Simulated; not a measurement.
# SbNaF6, a composed functional: a self-consistent calculation at fixed positions

Program: an electronic-structure code (development build), plane waves with its own PAW datasets. The cell matches entry 2101697 of the Crystallography Open Database, at 1.043 times its volume per atom.

## Input

Lengths are in Å, energies in eV and positions fractional. Keys for the starting density, mixing and convergence are left out.

```yaml
crystal:
  lattice:
    - [0.0, 4.156535, 4.156535]
    - [4.156535, 0.0, 4.156535]
    - [4.156535, 4.156535, 0.0]
  atoms:
    - { symbol: Sb, position: [0.0, 0.0, 0.0] }
    - { symbol: Na, position: [0.5, 0.5, 0.5] }
    - { symbol: F, position: [0.774, 0.226, 0.226] }
    - { symbol: F, position: [0.226, 0.774, 0.226] }
    - { symbol: F, position: [0.226, 0.774, 0.774] }
    - { symbol: F, position: [0.774, 0.226, 0.774] }
    - { symbol: F, position: [0.226, 0.226, 0.774] }
    - { symbol: F, position: [0.774, 0.774, 0.226] }
kpoints:
  mp_grid: { grid: [2, 2, 2], shift: [0, 0, 0] }
magnetization:
  spin_polarized: false
scf:
  occupations: { method: fermi_dirac }
hamiltonian:
  pseudopotentials: { kind: paw }
  xc:
    exchange: pbe
    correlation: pbe
    exx: { coeff: 0.153, omega: 0.291 }
basis:
  ecutwfc: 420
```

## Result

The hybrid ran on the mesh above. Its free energy and density were then corrected to a 4×4×4 mesh, by adding the change that a PBE run showed between the two meshes.

- Free energy: -12826.2908 eV per cell, -1603.2864 eV per atom (its zero depends on the PAW datasets)
- Valence electrons: 66
- k-points at the start of the run: 3
- Spin: not polarised

Electrons near each atom are the smooth valence density's integral over a sphere (radii in Å: Sb 1.40, Na 1.40, F 0.96). The spheres may overlap, only waves up to 11 Å⁻¹ are summed, and the values aren't ionic charges.

| Atom | Electrons |
|---|---|
| Sb 1 | 14.48 |
| Na 2 | 8.35 |
| F 3 | 6.78 |
| F 4 | 6.78 |
| F 5 | 6.78 |
| F 6 | 6.78 |
| F 7 | 6.78 |
| F 8 | 6.78 |

Long-wave Fourier components of the smooth valence density, as its integral over the cell times exp(-iG·r), in electrons:

| h k l | d, Å | Re | Im |
|---|---|---|---|
| 0 0 1 | 4.800 | 9.45 | 0.00 |
| 0 1 0 | 4.800 | 9.45 | 0.00 |
| 1 0 0 | 4.800 | 9.45 | 0.00 |
| 1 1 1 | 4.800 | 9.45 | 0.00 |
| 0 1 1 | 4.157 | 30.9 | 0.00 |
| 1 0 1 | 4.157 | 30.9 | 0.00 |
| 1 1 0 | 4.157 | 30.9 | 0.00 |
| 0 1 -1 | 2.939 | 5.20 | 0.00 |
| 1 0 -1 | 2.939 | 5.20 | 0.00 |
| 1 1 2 | 2.939 | 5.20 | 0.00 |
| 1 2 1 | 2.939 | 5.20 | 0.00 |
| 1 -1 0 | 2.939 | 5.20 | 0.00 |
| 2 1 1 | 2.939 | 5.20 | 0.00 |
| 0 0 2 | 2.400 | -13.9 | 0.00 |

This state isn't known to be the ground state.
